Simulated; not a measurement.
# O4Ho2Sn, PBEsol +U: a self-consistent calculation at fixed positions

Program: an electronic-structure code (development build), plane waves with its own PAW datasets. The cell is a known structure type with other elements put in, at an estimated volume. It was generated, and needn't be a real material.

## Input

Lengths are in Å, energies in eV and positions fractional. Keys for the starting density, mixing and convergence are left out.

```yaml
crystal:
  lattice:
    - [0.0, 3.96248721, 0.0]
    - [3.96248721, 0.0, 0.0]
    - [1.9812436, 1.9812436, -6.14936445]
  atoms:
    - { symbol: O, position: [0.153, 0.153, 0.694] }
    - { symbol: O, position: [0.847, 0.847, 0.306] }
    - { symbol: Ho, position: [0.353, 0.353, 0.294], spin: 4.0 }
    - { symbol: Ho, position: [0.647, 0.647, 0.706], spin: -4.0 }
    - { symbol: O, position: [0.0, 0.5, 0.0] }
    - { symbol: O, position: [0.5, 0.0, 0.0] }
    - { symbol: Sn, position: [0.0, 0.0, 0.0] }
  symmetry: { detect: false, time_reversal: true }
kpoints:
  mp_grid: { grid: [5, 5, 3], shift: [0.0, 0.0, 0.5] }
magnetization:
  spin_polarized: true
scf:
  occupations: { method: fermi_dirac }
  lower_state_search: "off"
hamiltonian:
  pseudopotentials: { kind: paw }
  xc: pbesol
  hubbard:
    projectors: all-electron-ortho-atomic
    sites: [{ species: Ho, l: f, u: 4.77, j: 0.69 }]
basis:
  ecutwfc: 420
```

## Result

- Free energy: -30614.9427 eV per cell, -4373.5632 eV per atom (its zero depends on the PAW datasets)
- Energy extrapolated to zero smearing: -30614.9326 eV per cell
- Valence electrons: 80
- k-points at the start of the run: 38
- Spin: collinear
- Total spin moment of the cell: about 0.0 μB

Electrons near each atom are the smooth valence density's integral over a sphere (radii in Å: O 0.95, Ho 1.40, Sn 1.40). The spheres may overlap, only waves up to 11 Å⁻¹ are summed, and the values aren't ionic charges. The spin moments are the program's own, from other spheres that don't overlap.

| Atom | Electrons | Spin moment, μB |
|---|---|---|
| O 1 | 5.71 | 0.01 |
| O 2 | 5.71 | -0.01 |
| Ho 3 | 18.98 | 2.99 |
| Ho 4 | 18.98 | -2.99 |
| O 5 | 5.81 | 0.00 |
| O 6 | 5.81 | 0.00 |
| Sn 7 | 13.70 | 0.00 |

Long-wave Fourier components of the smooth valence density, as its integral over the cell times exp(-iG·r), in electrons:

| h k l | d, Å | Re | Im |
|---|---|---|---|
| 0 0 1 | 6.149 | 9.25 | 0.00 |
| 0 1 0 | 3.772 | -3.49 | 0.00 |
| 1 0 0 | 3.772 | -3.49 | 0.00 |
| 0 1 1 | 3.772 | -3.49 | 0.00 |
| 1 0 1 | 3.772 | -3.49 | 0.00 |
| 0 0 2 | 3.075 | -13.4 | 0.00 |
| 0 1 -1 | 2.849 | 23.9 | 0.00 |
| 1 0 -1 | 2.849 | 23.9 | 0.00 |
| 0 1 2 | 2.849 | 23.9 | 0.00 |
| 1 0 2 | 2.849 | 23.9 | 0.00 |
| 1 1 1 | 2.802 | 33.9 | 0.00 |
| 1 -1 0 | 2.802 | 33.9 | 0.00 |
| 1 1 0 | 2.550 | -10.5 | 0.00 |
| 1 -1 1 | 2.550 | -10.5 | 0.00 |

This state isn't known to be the ground state. An open f shell has many self-consistent states, and a run often ends in a higher one.
